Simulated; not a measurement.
# Zn4Tb2, BLYP: a self-consistent calculation at fixed positions

Program: an electronic-structure code (development build), plane waves with its own PAW datasets. The cell is a crystal's, with a point defect. It was generated, and needn't be a real material.

## Input

Lengths are in Å, energies in eV and positions fractional. Keys for the starting density, mixing and convergence are left out.

```yaml
crystal:
  lattice:
    - [-2.20609, 3.654538, 3.819246]
    - [4.517438, 0.000244, 0.062024]
    - [2.206478, 3.652508, -3.817107]
  atoms:
    - { symbol: Zn, position: [0.790042, 0.543034, 0.715256] }
    - { symbol: Tb, position: [0.232724, 0.46805, 0.275341] }
    - { symbol: Tb, position: [0.207099, 0.163272, 0.872009] }
    - { symbol: Zn, position: [0.616435, 0.171879, 0.281898] }
    - { symbol: Zn, position: [0.783149, 0.828823, 0.121187] }
    - { symbol: Zn, position: [0.384252, 0.83328, 0.706419] }
kpoints:
  mp_grid: { grid: [4, 5, 4], shift: [0.5, 0.0, 0.5] }
magnetization:
  spin_polarized: false
scf:
  occupations: { method: fermi_dirac }
  lower_state_search: "off"
hamiltonian:
  pseudopotentials: { kind: paw }
  xc: blyp
basis:
  ecutwfc: 420
```

## Result

- Free energy: -33234.8026 eV per cell, -5539.1338 eV per atom (its zero depends on the PAW datasets)
- Energy extrapolated to zero smearing: -33234.2893 eV per cell
- Valence electrons: 86
- k-points at the start of the run: 40
- Spin: not polarised

Electrons near each atom are the smooth valence density's integral over a sphere (radii in Å: Zn 1.40, Tb 1.40). The spheres may overlap, only waves up to 11 Å⁻¹ are summed, and the values aren't ionic charges.

| Atom | Electrons |
|---|---|
| Zn 1 | 11.03 |
| Tb 2 | 16.97 |
| Tb 3 | 17.17 |
| Zn 4 | 11.29 |
| Zn 5 | 11.31 |
| Zn 6 | 11.39 |

Long-wave Fourier components of the smooth valence density, as the integral over the cell of the density times exp(-iG·r), in electrons:

| h k l | d, Å | Re | Im |
|---|---|---|---|
| 1 0 0 | 5.301 | -5.04 | -10.4 |
| 0 0 1 | 5.298 | 8.89 | -1.36 |
| 0 1 0 | 3.942 | -1.74 | -3.70 |
| 1 -1 -1 | 3.849 | -1.46 | -3.00 |
| 1 0 -1 | 3.848 | 0.72 | -4.03 |
| 0 1 1 | 3.842 | 2.98 | 3.66 |
| 1 -1 0 | 3.841 | 5.76 | 2.76 |
| 1 0 1 | 3.654 | 12.2 | 0.41 |
| 1 1 0 | 2.751 | -17.3 | 0.69 |
| 0 1 -1 | 2.750 | 14.5 | -6.38 |
| 2 -1 -1 | 2.688 | -16.4 | 1.30 |
| 1 -1 -2 | 2.687 | 11.4 | -6.15 |
| 1 1 1 | 2.680 | 31.9 | -3.29 |
| 1 -1 1 | 2.679 | 32.6 | 0.90 |

This state isn't known to be the ground state. Spin polarisation was switched off, and a magnetic state may lie much lower.
